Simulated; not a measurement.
# As2Zr, a composed functional: a self-consistent calculation at fixed positions

Program: an electronic-structure code (development build), plane waves with its own PAW datasets. The cell is a known structure type with other elements put in, at an estimated volume. It was generated, and needn't be a real material.

## Input

Lengths are in Å, energies in eV and positions fractional. Keys for the starting density, mixing and convergence are left out.

```yaml
crystal:
  lattice:
    - [-2.165967, 2.165967, 2.752249]
    - [2.165967, -2.165967, 2.752249]
    - [2.165967, 2.165967, -2.752249]
  atoms:
    - { symbol: As, position: [0.75, 0.25, 0.5] }
    - { symbol: As, position: [0.25, 0.75, 0.5] }
    - { symbol: Zr, position: [0.0, 0.0, 0.0] }
kpoints:
  mp_grid: { grid: [5, 5, 6], shift: [0.5, 0.5, 0.5] }
magnetization:
  spin_polarized: false
scf:
  occupations: { method: fermi_dirac, width: 0.0121 }
  lower_state_search: "off"
hamiltonian:
  pseudopotentials: { kind: paw }
  xc: { exchange: r2scan, correlation: pbe }
basis:
  ecutwfc: 500
```

## Result

- Free energy: -13922.2656 eV per cell, -4640.7552 eV per atom (its zero depends on the PAW datasets)
- Energy extrapolated to zero smearing: -13922.2650 eV per cell
- Valence electrons: 42
- k-points at the start of the run: 45
- Spin: not polarised

Electrons near each atom are the smooth valence density's integral over a sphere (radii in Å: As 1.40, Zr 1.40). The spheres may overlap, only waves up to 11 Å⁻¹ are summed, and the values aren't ionic charges.

| Atom | Electrons |
|---|---|
| As 1 | 14.57 |
| As 2 | 14.57 |
| Zr 3 | 10.62 |

Long-wave Fourier components of the smooth valence density, as its integral over the cell times exp(-iG·r), in electrons:

| h k l | d, Å | Re | Im |
|---|---|---|---|
| 0 1 0 | 3.404 | 6.83 | 0.00 |
| 0 1 -1 | 3.404 | 6.84 | 0.00 |
| 1 0 0 | 3.404 | 6.83 | 0.00 |
| 1 0 -1 | 3.404 | 6.84 | 0.00 |
| 0 0 1 | 3.063 | -14.4 | 0.00 |
| 1 -1 0 | 3.063 | -14.4 | 0.00 |
| 1 1 -1 | 2.752 | -13.8 | 0.00 |
| 1 -1 1 | 2.166 | 19.1 | 0.00 |
| 1 -1 -1 | 2.166 | 19.1 | 0.00 |
| 0 2 -1 | 2.047 | 18.0 | 0.00 |
| 1 1 0 | 2.047 | 18.0 | 0.00 |
| 1 1 -2 | 2.047 | 18.0 | 0.00 |
| 2 0 -1 | 2.047 | 18.0 | 0.00 |
| 0 1 1 | 1.827 | 2.51 | 0.00 |

This state isn't known to be the ground state.
